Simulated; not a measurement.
# Ag2Se4Al2, r2SCAN: a self-consistent calculation at fixed positions

Program: an electronic-structure code (development build), plane waves with its own PAW datasets. The cell is disordered. It was generated, and needn't be a real material. It carries a charge of -2 e.

## Input

Lengths are in Å, energies in eV and positions fractional. Keys for the starting density, mixing and convergence are left out.

```yaml
crystal:
  lattice:
    - [5.27468, -0.200511, -0.466892]
    - [-0.922106, 6.600331, 0.526033]
    - [1.010797, 0.192949, 5.660824]
  atoms:
    - { symbol: Ag, position: [0.565409, 0.152249, 0.671947] }
    - { symbol: Ag, position: [0.991327, 0.415025, 0.94574] }
    - { symbol: Se, position: [0.522574, 0.543037, 0.189228] }
    - { symbol: Se, position: [0.951536, 0.618206, 0.460897] }
    - { symbol: Se, position: [0.373451, 0.92807, 0.248265] }
    - { symbol: Se, position: [0.896731, 0.953082, 0.058676] }
    - { symbol: Al, position: [0.107728, 0.23251, 0.418377] }
    - { symbol: Al, position: [0.4873, 0.687501, 0.710529] }
kpoints:
  mp_grid: { grid: [4, 3, 3], shift: [0.0, 0.5, 0.5] }
magnetization:
  spin_polarized: false
scf:
  occupations: { method: fermi_dirac }
  lower_state_search: "off"
hamiltonian:
  pseudopotentials: { kind: paw }
  xc: r2scan
total_charge: -2
basis:
  ecutwfc: 500
```

## Result

- Free energy: -38182.1961 eV per cell, -4772.7745 eV per atom (its zero depends on the PAW datasets)
- Energy extrapolated to zero smearing: -38182.1311 eV per cell
- Valence electrons: 110
- k-points at the start of the run: 19
- Spin: not polarised

Electrons near each atom are the smooth valence density's integral over a sphere (radii in Å: Ag 1.40, Se 1.40, Al 1.40). The spheres may overlap, only waves up to 11 Å⁻¹ are summed, and the values aren't ionic charges.

| Atom | Electrons |
|---|---|
| Ag 1 | 17.95 |
| Ag 2 | 17.95 |
| Se 3 | 15.01 |
| Se 4 | 14.97 |
| Se 5 | 14.93 |
| Se 6 | 14.91 |
| Al 7 | 1.78 |
| Al 8 | 1.73 |

Long-wave Fourier components of the smooth valence density, as the integral over the cell of the density times exp(-iG·r), in electrons:

| h k l | d, Å | Re | Im |
|---|---|---|---|
| 0 1 0 | 6.538 | -3.15 | 1.29 |
| 0 0 1 | 5.701 | 10.8 | -14.6 |
| 1 0 0 | 5.182 | 1.82 | 10.8 |
| 0 1 1 | 4.537 | 24.5 | -3.69 |
| 1 -1 0 | 4.500 | -19.3 | -8.29 |
| 0 1 -1 | 4.091 | -24.2 | -4.99 |
| 1 0 1 | 4.052 | 3.43 | 8.11 |
| 1 1 0 | 3.730 | -11.5 | 3.17 |
| 1 0 -1 | 3.649 | 21.3 | -3.16 |
| 1 -1 1 | 3.566 | 14.2 | 6.19 |
| 1 -1 -1 | 3.500 | 13.8 | 40.2 |
| 1 1 1 | 3.334 | -8.15 | -22.4 |
| 0 2 0 | 3.269 | 28.4 | -3.40 |
| 1 -2 0 | 3.038 | -6.46 | -15.2 |

This state isn't known to be the ground state.
